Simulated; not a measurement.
# Ti4Ni4, PBE: a self-consistent calculation at fixed positions

Program: an electronic-structure code (development build), plane waves with its own PAW datasets. The cell is strained, with displaced atoms. It was generated, and needn't be a real material.

## Input

Lengths are in Å, energies in eV and positions fractional. Keys for the starting density, mixing and convergence are left out.

```yaml
crystal:
  lattice:
    - [5.806785, 0.06847, -0.06649]
    - [-0.594092, 4.707873, -0.077806]
    - [-0.047338, -0.075714, 4.203268]
  atoms:
    - { symbol: Ti, position: [0.274558, 0.288867, 0.253989] }
    - { symbol: Ti, position: [0.791455, 0.229632, 0.257869] }
    - { symbol: Ti, position: [0.235751, 0.70689, 0.761497] }
    - { symbol: Ti, position: [0.713165, 0.697325, 0.708488] }
    - { symbol: Ni, position: [0.00193, 0.171451, 0.74016] }
    - { symbol: Ni, position: [0.536732, 0.145355, 0.726942] }
    - { symbol: Ni, position: [0.516773, 0.808528, 0.212293] }
    - { symbol: Ni, position: [0.965178, 0.800909, 0.215034] }
kpoints:
  mp_grid: { grid: [3, 4, 4], shift: [0.5, 0.5, 0.5] }
magnetization:
  spin_polarized: false
scf:
  occupations: { method: fermi_dirac }
  lower_state_search: "off"
hamiltonian:
  pseudopotentials: { kind: paw }
  xc: pbe
basis:
  ecutwfc: 420
```

## Result

- Free energy: -33360.0625 eV per cell, -4170.0078 eV per atom (its zero depends on the PAW datasets)
- Energy extrapolated to zero smearing: -33359.8999 eV per cell
- Valence electrons: 120
- k-points at the start of the run: 24
- Spin: not polarised

Electrons near each atom are the smooth valence density's integral over a sphere (radii in Å: Ti 1.40, Ni 1.38). The spheres may overlap, only waves up to 11 Å⁻¹ are summed, and the values aren't ionic charges.

| Atom | Electrons |
|---|---|
| Ti 1 | 10.83 |
| Ti 2 | 11.17 |
| Ti 3 | 10.89 |
| Ti 4 | 11.09 |
| Ni 5 | 17.84 |
| Ni 6 | 17.86 |
| Ni 7 | 17.96 |
| Ni 8 | 17.83 |

Long-wave Fourier components of the smooth valence density, as its integral over the cell times exp(-iG·r), in electrons:

| h k l | d, Å | Re | Im |
|---|---|---|---|
| 1 0 0 | 5.768 | -0.24 | 8.49 |
| 0 1 0 | 4.712 | 21.3 | 2.86 |
| 0 0 1 | 4.200 | 1.45 | 0.30 |
| 1 -1 0 | 3.872 | 0.14 | 10.1 |
| 1 1 0 | 3.461 | -3.14 | 2.47 |
| 1 0 -1 | 3.440 | -0.40 | -1.00 |
| 1 0 1 | 3.353 | 2.98 | -3.36 |
| 0 1 -1 | 3.193 | -18.8 | 5.28 |
| 0 1 1 | 3.081 | 20.7 | 9.82 |
| 2 0 0 | 2.884 | 24.5 | -2.17 |
| 1 -1 1 | 2.863 | 0.34 | -6.58 |
| 1 -1 -1 | 2.831 | -1.06 | 8.78 |
| 1 1 -1 | 2.728 | -2.94 | -5.23 |
| 1 1 1 | 2.617 | 4.84 | 5.42 |

This state isn't known to be the ground state.
